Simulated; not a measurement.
# Br2O2Sc2, r2SCAN: a self-consistent calculation at fixed positions

Program: an electronic-structure code (development build), plane waves with its own PAW datasets. The cell is strained, with displaced atoms. It was generated, and needn't be a real material.

## Input

Lengths are in Å, energies in eV and positions fractional. Keys for the starting density, mixing and convergence are left out.

```yaml
crystal:
  lattice:
    - [3.623394, -0.050805, 0.009726]
    - [-0.056583, 3.959471, -0.061568]
    - [0.023833, -0.135458, 8.598783]
  atoms:
    - { symbol: Br, position: [0.270212, 0.267851, 0.160891] }
    - { symbol: Br, position: [0.738585, 0.759491, 0.831609] }
    - { symbol: O, position: [0.75395, 0.732582, 0.452143] }
    - { symbol: O, position: [0.216029, 0.281849, 0.553959] }
    - { symbol: Sc, position: [0.742019, 0.247645, 0.402443] }
    - { symbol: Sc, position: [0.249923, 0.724509, 0.597687] }
kpoints:
  mp_grid: { grid: [5, 5, 2], shift: [0.0, 0.0, 0.5] }
magnetization:
  spin_polarized: false
scf:
  occupations: { method: gaussian, width: 0.0176 }
  lower_state_search: "off"
hamiltonian:
  pseudopotentials: { kind: paw }
  xc: r2scan
basis:
  ecutwfc: 500
```

## Result

- Free energy: -11016.3222 eV per cell, -1836.0537 eV per atom (its zero depends on the PAW datasets)
- Energy extrapolated to zero smearing: -11016.3222 eV per cell
- Valence electrons: 48
- k-points at the start of the run: 25
- Spin: not polarised

Electrons near each atom are the smooth valence density's integral over a sphere (radii in Å: Br 1.40, O 0.95, Sc 1.40). The spheres may overlap, only waves up to 11 Å⁻¹ are summed, and the values aren't ionic charges.

| Atom | Electrons |
|---|---|
| Br 1 | 6.10 |
| Br 2 | 6.13 |
| O 3 | 5.80 |
| O 4 | 5.84 |
| Sc 5 | 9.83 |
| Sc 6 | 10.19 |

Long-wave Fourier components of the smooth valence density, as the integral over the cell of the density times exp(-iG·r), in electrons:

| h k l | d, Å | Re | Im |
|---|---|---|---|
| 0 0 1 | 8.596 | -20.8 | 0.39 |
| 0 0 2 | 4.298 | 9.34 | -0.56 |
| 0 1 0 | 3.957 | -2.98 | 0.05 |
| 0 1 -1 | 3.638 | 14.0 | 0.09 |
| 1 0 0 | 3.622 | 0.08 | 0.12 |
| 0 1 1 | 3.553 | -9.19 | -0.54 |
| 1 0 1 | 3.344 | 3.66 | 0.40 |
| 1 0 -1 | 3.332 | -6.00 | -0.93 |
| 0 1 -2 | 2.957 | -2.91 | -1.70 |
| 0 1 2 | 2.867 | 0.28 | 1.65 |
| 0 0 3 | 2.865 | -7.20 | -0.05 |
| 1 0 2 | 2.776 | -19.4 | -0.61 |
| 1 0 -2 | 2.763 | 21.3 | 0.74 |
| 1 -1 0 | 2.710 | 1.36 | 2.13 |

This state isn't known to be the ground state.
